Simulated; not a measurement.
# TiEuO2, PBE: a self-consistent calculation at fixed positions

Program: an electronic-structure code (development build), plane waves with its own PAW datasets. The cell is a known structure type with other elements put in, at an estimated volume. It was generated, and needn't be a real material.

## Input

Lengths are in Å, energies in eV and positions fractional. Keys for the starting density, mixing and convergence are left out.

```yaml
crystal:
  lattice:
    - [1.83159399, 3.17241151, 0.0]
    - [-1.83159399, 3.17241151, 0.0]
    - [0.0, -2.11494067, 5.74202075]
  atoms:
    - { symbol: Ti, position: [0.0, 0.0, 0.0], spin: 1, spin_axis: [0.0, -0.34563, 0.93837] }
    - { symbol: Eu, position: [0.5, 0.5, 0.5], spin: -7, spin_axis: [0.0, -0.34563, 0.93837] }
    - { symbol: O, position: [0.108, 0.108, 0.324] }
    - { symbol: O, position: [0.892, 0.892, 0.676] }
kpoints:
  mp_grid: { grid: [6, 6, 3], shift: [0.5, 0.5, 0.0] }
magnetization:
  noncollinear: true
  spin_orbit: false
scf:
  occupations: { method: fermi_dirac, width: 0.0347 }
hamiltonian:
  pseudopotentials: { kind: paw }
  xc: pbe
basis:
  ecutwfc: 420
```

## Result

- Free energy: -12405.8016 eV per cell, -3101.4504 eV per atom (its zero depends on the PAW datasets)
- Energy extrapolated to zero smearing: -12405.7906 eV per cell
- Valence electrons: 41
- k-points at the start of the run: 33
- Spin: spinor wavefunctions
- Total spin moment of the cell: about (0.0, 2.1, -5.7) μB

Electrons near each atom are the smooth valence density's integral over a sphere (radii in Å: Ti 1.40, Eu 1.40, O 0.95). The spheres may overlap, only waves up to 11 Å⁻¹ are summed, and the values aren't ionic charges. The spin moments are the program's own, under a smooth weight round each atom that overlaps its neighbours', so an atom can show some of a neighbour's spin and they needn't add up to the total.

| Atom | Electrons | Spin moment (x, y, z), μB |
|---|---|---|
| Ti 1 | 11.29 | 0.00, -0.10, 0.27 |
| Eu 2 | 14.93 | 0.00, 2.11, -5.73 |
| O 3 | 5.76 | 0.00, 0.03, -0.09 |
| O 4 | 5.76 | 0.00, 0.03, -0.09 |

Long-wave Fourier components of the smooth valence density, as its integral over the cell times exp(-iG·r), in electrons:

| h k l | d, Å | Re | Im |
|---|---|---|---|
| 0 0 1 | 5.742 | -8.96 | 0.00 |
| 1 0 0 | 3.120 | 4.60 | 0.00 |
| 0 1 0 | 3.120 | 4.60 | 0.00 |
| 1 1 -1 | 3.120 | 4.58 | 0.00 |
| 1 0 -1 | 2.977 | 18.7 | 0.00 |
| 0 1 -1 | 2.977 | 18.7 | 0.00 |
| 1 1 0 | 2.977 | 18.7 | 0.00 |
| 0 0 2 | 2.871 | 11.1 | 0.00 |
| 1 0 1 | 2.554 | 7.26 | 0.00 |
| 0 1 1 | 2.554 | 7.26 | 0.00 |
| 1 1 -2 | 2.554 | 7.25 | 0.00 |
| 1 0 -2 | 2.334 | -8.83 | 0.00 |
| 0 1 -2 | 2.334 | -8.83 | 0.00 |
| 1 1 1 | 2.334 | -8.84 | 0.00 |

This state isn't known to be the ground state.
